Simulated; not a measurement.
# Pd3Tl3Ce3, PBE: a self-consistent calculation at fixed positions

Program: an electronic-structure code (development build), plane waves with its own PAW datasets. The cell is a known structure type with other elements put in, at an estimated volume. It was generated, and needn't be a real material.

## Input

Lengths are in Å, energies in eV and positions fractional. Keys for the starting density, mixing and convergence are left out.

```yaml
crystal:
  lattice:
    - [7.778467, 0.0, 0.0]
    - [-3.889233, 6.736354, 0.0]
    - [0.0, 0.0, 3.758249]
  atoms:
    - { symbol: Pd, position: [0.0, 0.0, 0.5] }
    - { symbol: Pd, position: [0.3333, 0.6667, 0.0] }
    - { symbol: Pd, position: [0.6667, 0.3333, 0.0] }
    - { symbol: Tl, position: [0.245, 0.0, 0.0] }
    - { symbol: Tl, position: [0.755, 0.755, 0.0] }
    - { symbol: Tl, position: [0.0, 0.245, 0.0] }
    - { symbol: Ce, position: [0.585, 0.0, 0.5] }
    - { symbol: Ce, position: [0.415, 0.415, 0.5] }
    - { symbol: Ce, position: [0.0, 0.585, 0.5] }
kpoints:
  mp_grid: { grid: [3, 3, 5], shift: [0.0, 0.0, 0.5] }
magnetization:
  spin_polarized: false
scf:
  occupations: { method: fermi_dirac }
  lower_state_search: "off"
hamiltonian:
  pseudopotentials: { kind: paw }
  xc: pbe
basis:
  ecutwfc: 420
```

## Result

- Free energy: -74982.4561 eV per cell, -8331.3840 eV per atom (its zero depends on the PAW datasets)
- Energy extrapolated to zero smearing: -74982.1429 eV per cell
- Valence electrons: 129
- k-points at the start of the run: 12
- Spin: not polarised

Electrons near each atom are the smooth valence density's integral over a sphere (radii in Å: Pd 1.40, Tl 1.40, Ce 1.40). The spheres may overlap, only waves up to 11 Å⁻¹ are summed, and the values aren't ionic charges.

| Atom | Electrons |
|---|---|
| Pd 1 | 17.56 |
| Pd 2 | 17.38 |
| Pd 3 | 17.38 |
| Tl 4 | 11.52 |
| Tl 5 | 11.52 |
| Tl 6 | 11.52 |
| Ce 7 | 9.38 |
| Ce 8 | 9.38 |
| Ce 9 | 9.38 |

Long-wave Fourier components of the smooth valence density, as its integral over the cell times exp(-iG·r), in electrons:

| h k l | d, Å | Re | Im |
|---|---|---|---|
| 0 1 0 | 6.736 | 5.00 | 0.00 |
| 1 0 0 | 6.736 | 5.00 | 0.00 |
| 1 -1 0 | 6.736 | 4.99 | 0.00 |
| 1 1 0 | 3.889 | 25.1 | -4.57 |
| 1 -2 0 | 3.889 | 25.1 | -4.57 |
| 2 -1 0 | 3.889 | 25.1 | 4.57 |
| 0 0 1 | 3.758 | 20.2 | 0.00 |
| 0 2 0 | 3.368 | 2.95 | 0.00 |
| 2 0 0 | 3.368 | 2.95 | 0.00 |
| 2 -2 0 | 3.368 | 2.98 | 0.00 |
| 0 1 1 | 3.282 | -13.2 | 0.00 |
| 0 1 -1 | 3.282 | -13.2 | 0.00 |
| 1 0 1 | 3.282 | -13.2 | 0.00 |
| 1 0 -1 | 3.282 | -13.2 | 0.00 |

This state isn't known to be the ground state.
